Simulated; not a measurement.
# Zn2Na2Ge2, a composed functional: a self-consistent calculation at fixed positions

Program: an electronic-structure code (development build), plane waves with its own PAW datasets. The cell is a known structure type with other elements put in, at an estimated volume. It was generated, and needn't be a real material.

## Input

Lengths are in Å, energies in eV and positions fractional. Keys for the starting density, mixing and convergence are left out.

```yaml
crystal:
  lattice:
    - [4.247135, 0.0, 0.0]
    - [0.0, 4.247135, 0.0]
    - [0.0, 0.0, 7.164648]
  atoms:
    - { symbol: Zn, position: [0.75, 0.25, 0.5] }
    - { symbol: Zn, position: [0.25, 0.75, 0.5] }
    - { symbol: Na, position: [0.25, 0.25, 0.153] }
    - { symbol: Na, position: [0.75, 0.75, 0.847] }
    - { symbol: Ge, position: [0.25, 0.25, 0.721] }
    - { symbol: Ge, position: [0.75, 0.75, 0.279] }
kpoints:
  mp_grid: { grid: [4, 4, 3], shift: [0.5, 0.5, 0.5] }
magnetization:
  spin_polarized: false
scf:
  occupations: { method: cold, width: 0.0162 }
  lower_state_search: "off"
hamiltonian:
  pseudopotentials: { kind: paw }
  xc: { exchange: b88, correlation: lda }
basis:
  ecutwfc: 420
```

## Result

- Free energy: -18405.4311 eV per cell, -3067.5719 eV per atom (its zero depends on the PAW datasets)
- Energy extrapolated to zero smearing: -18405.4311 eV per cell
- Valence electrons: 70
- k-points at the start of the run: 6
- Spin: not polarised

Electrons near each atom are the smooth valence density's integral over a sphere (radii in Å: Zn 1.40, Na 1.40, Ge 1.40). The spheres may overlap, only waves up to 11 Å⁻¹ are summed, and the values aren't ionic charges.

| Atom | Electrons |
|---|---|
| Zn 1 | 11.32 |
| Zn 2 | 11.32 |
| Na 3 | 8.26 |
| Na 4 | 8.26 |
| Ge 5 | 12.94 |
| Ge 6 | 12.94 |

Long-wave Fourier components of the smooth valence density, as its integral over the cell times exp(-iG·r), in electrons:

| h k l | d, Å | Re | Im |
|---|---|---|---|
| 0 0 1 | 7.165 | -17.4 | 0.00 |
| 0 1 1 | 3.654 | 9.50 | 0.00 |
| 0 1 -1 | 3.654 | -9.50 | 0.00 |
| 1 0 1 | 3.654 | 9.50 | 0.00 |
| 1 0 -1 | 3.654 | -9.50 | 0.00 |
| 0 0 2 | 3.582 | -6.31 | 0.00 |
| 1 1 0 | 3.003 | -15.9 | 0.00 |
| 1 -1 0 | 3.003 | 15.9 | 0.00 |
| 1 1 1 | 2.770 | -20.2 | 0.00 |
| 1 1 -1 | 2.770 | -20.2 | 0.00 |
| 1 -1 1 | 2.770 | 20.2 | 0.00 |
| 1 -1 -1 | 2.770 | 20.2 | 0.00 |
| 0 1 2 | 2.738 | -18.4 | 0.00 |
| 0 1 -2 | 2.738 | 18.4 | 0.00 |

This state isn't known to be the ground state.
